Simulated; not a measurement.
# Sr2GaTaO6, r2SCAN: a self-consistent calculation at fixed positions

Program: an electronic-structure code (development build), plane waves with its own PAW datasets. The cell is strained, with displaced atoms. It was generated, and needn't be a real material.

## Input

Lengths are in Å, energies in eV and positions fractional. Keys for the starting density, mixing and convergence are left out.

```yaml
crystal:
  lattice:
    - [0.109912, 5.69842, 0.063808]
    - [5.673377, 0.109912, -0.004082]
    - [2.894534, 2.858989, -3.984256]
  atoms:
    - { symbol: Sr, position: [0.725725, 0.224502, 0.521788] }
    - { symbol: Sr, position: [0.256602, 0.769849, 0.450969] }
    - { symbol: Ga, position: [0.011225, 0.022103, 0.0243] }
    - { symbol: Ta, position: [0.437394, 0.478693, 0.048599] }
    - { symbol: O, position: [0.260129, 0.197521, 0.551394] }
    - { symbol: O, position: [0.739333, 0.779606, 0.488297] }
    - { symbol: O, position: [0.221318, 0.301114, 0.997587] }
    - { symbol: O, position: [0.268125, 0.797567, 0.99351] }
    - { symbol: O, position: [0.763155, 0.717715, 0.985231] }
    - { symbol: O, position: [0.747135, 0.247529, 0.014776] }
kpoints:
  mp_grid: { grid: [4, 4, 5], shift: [0.0, 0.5, 0.0] }
magnetization:
  spin_polarized: false
scf:
  occupations: { method: methfessel_paxton, width: 0.013 }
  lower_state_search: "off"
hamiltonian:
  pseudopotentials: { kind: paw }
  xc: r2scan
basis:
  ecutwfc: 500
```

## Result

- Free energy: -24268.2830 eV per cell, -2426.8283 eV per atom (its zero depends on the PAW datasets)
- Energy extrapolated to zero smearing: -24268.2830 eV per cell
- Valence electrons: 82
- k-points at the start of the run: 40
- Spin: not polarised

Electrons near each atom are the smooth valence density's integral over a sphere (radii in Å: Sr 1.40, Ga 1.40, Ta 1.40, O 0.95). The spheres may overlap, only waves up to 11 Å⁻¹ are summed, and the values aren't ionic charges.

| Atom | Electrons |
|---|---|
| Sr 1 | 8.04 |
| Sr 2 | 8.04 |
| Ga 3 | 13.11 |
| Ta 4 | 11.67 |
| O 5 | 5.75 |
| O 6 | 5.73 |
| O 7 | 5.87 |
| O 8 | 5.82 |
| O 9 | 5.66 |
| O 10 | 5.73 |

Long-wave Fourier components of the smooth valence density, as its integral over the cell times exp(-iG·r), in electrons:

| h k l | d, Å | Re | Im |
|---|---|---|---|
| 1 0 0 | 4.694 | 0.82 | -3.92 |
| 0 1 1 | 4.636 | -0.66 | -1.48 |
| 0 1 0 | 4.627 | 5.09 | -2.37 |
| 1 0 1 | 4.596 | 3.46 | -3.46 |
| 1 1 1 | 4.098 | 15.8 | -7.01 |
| 0 0 1 | 4.013 | 16.8 | -3.53 |
| 1 -1 0 | 3.942 | 15.0 | 1.70 |
| 1 1 0 | 2.889 | 13.4 | -0.26 |
| 2 0 1 | 2.847 | 13.2 | 0.75 |
| 1 1 2 | 2.846 | 13.2 | -4.18 |
| 1 -1 -1 | 2.837 | 12.6 | 3.68 |
| 0 2 1 | 2.835 | 15.3 | 0.40 |
| 1 -1 1 | 2.789 | 14.6 | 2.20 |
| 2 1 1 | 2.474 | 2.12 | -5.64 |

This state isn't known to be the ground state.
